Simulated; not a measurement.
# Lu12Sb4Fe2, PBE: a self-consistent calculation at fixed positions

Program: an electronic-structure code (development build), plane waves with its own PAW datasets. The cell is disordered. It was generated, and needn't be a real material.

## Input

Lengths are in Å, energies in eV and positions fractional. Keys for the starting density, mixing and convergence are left out.

```yaml
crystal:
  lattice:
    - [8.547924, 0.068262, -0.325387]
    - [0.293326, 7.22579, -0.222262]
    - [0.392214, 0.367305, 8.307211]
  atoms:
    - { symbol: Lu, position: [0.244646, 0.403061, 0.041837] }
    - { symbol: Lu, position: [0.037027, 0.512991, 0.34497] }
    - { symbol: Lu, position: [0.128333, 0.821048, 0.582078] }
    - { symbol: Lu, position: [0.492189, 0.514001, 0.31452] }
    - { symbol: Lu, position: [0.771608, 0.56567, 0.616948] }
    - { symbol: Lu, position: [0.272562, 0.145697, 0.353537] }
    - { symbol: Sb, position: [0.827978, 0.910729, 0.428846] }
    - { symbol: Sb, position: [0.558166, 0.913267, 0.279445] }
    - { symbol: Sb, position: [0.790611, 0.833086, 0.883761] }
    - { symbol: Sb, position: [0.928716, 0.389788, 0.898028] }
    - { symbol: Lu, position: [0.535278, 0.111662, 0.959175] }
    - { symbol: Lu, position: [0.792886, 0.239697, 0.20532] }
    - { symbol: Lu, position: [0.281943, 0.826728, 0.091463] }
    - { symbol: Lu, position: [0.413173, 0.571914, 0.725994] }
    - { symbol: Lu, position: [0.235826, 0.186909, 0.728067] }
    - { symbol: Lu, position: [0.587122, 0.178178, 0.566897] }
    - { symbol: Fe, position: [0.903612, 0.114367, 0.6898] }
    - { symbol: Fe, position: [0.014714, 0.046628, 0.97595] }
kpoints:
  mp_grid: { grid: [2, 3, 2], shift: [0.5, 0.5, 0.0] }
magnetization:
  spin_polarized: false
scf:
  occupations: { method: gaussian, width: 0.086 }
  lower_state_search: "off"
hamiltonian:
  pseudopotentials: { kind: paw }
  xc: pbe
basis:
  ecutwfc: 420
```

## Result

- Free energy: -211682.0117 eV per cell, -11760.1118 eV per atom (its zero depends on the PAW datasets)
- Energy extrapolated to zero smearing: -211681.9593 eV per cell
- Valence electrons: 392
- k-points at the start of the run: 6
- Spin: not polarised

Electrons near each atom are the smooth valence density's integral over a sphere (radii in Å: Lu 1.40, Sb 1.40, Fe 1.40). The spheres may overlap, only waves up to 11 Å⁻¹ are summed, and the values aren't ionic charges.

| Atom | Electrons |
|---|---|
| Lu 1 | 23.03 |
| Lu 2 | 22.85 |
| Lu 3 | 22.89 |
| Lu 4 | 22.84 |
| Lu 5 | 22.93 |
| Lu 6 | 22.96 |
| Sb 7 | 13.34 |
| Sb 8 | 13.37 |
| Sb 9 | 13.13 |
| Sb 10 | 13.22 |
| Lu 11 | 22.90 |
| Lu 12 | 22.89 |
| Lu 13 | 22.88 |
| Lu 14 | 22.81 |
| Lu 15 | 22.96 |
| Lu 16 | 22.93 |
| Fe 17 | 15.51 |
| Fe 18 | 15.46 |

Long-wave Fourier components of the smooth valence density, as its integral over the cell times exp(-iG·r), in electrons:

| h k l | d, Å | Re | Im |
|---|---|---|---|
| 1 0 0 | 8.543 | -5.85 | -21.9 |
| 0 0 1 | 8.323 | -15.3 | 2.62 |
| 0 1 0 | 7.225 | 11.0 | -44.1 |
| 1 0 1 | 5.988 | -10.2 | -9.68 |
| 1 0 -1 | 5.936 | 7.88 | -35.1 |
| 1 1 0 | 5.657 | 8.04 | 14.4 |
| 0 1 1 | 5.497 | 13.8 | -8.26 |
| 0 1 -1 | 5.417 | 16.6 | -26.0 |
| 1 -1 0 | 5.387 | -0.28 | -2.44 |
| 1 1 1 | 4.717 | -3.05 | 2.07 |
| 1 1 -1 | 4.641 | -1.92 | -11.3 |
| 1 -1 -1 | 4.534 | -32.3 | 5.45 |
| 1 -1 1 | 4.511 | -1.64 | 86.8 |
| 2 0 0 | 4.272 | -23.6 | 14.8 |

This state isn't known to be the ground state.
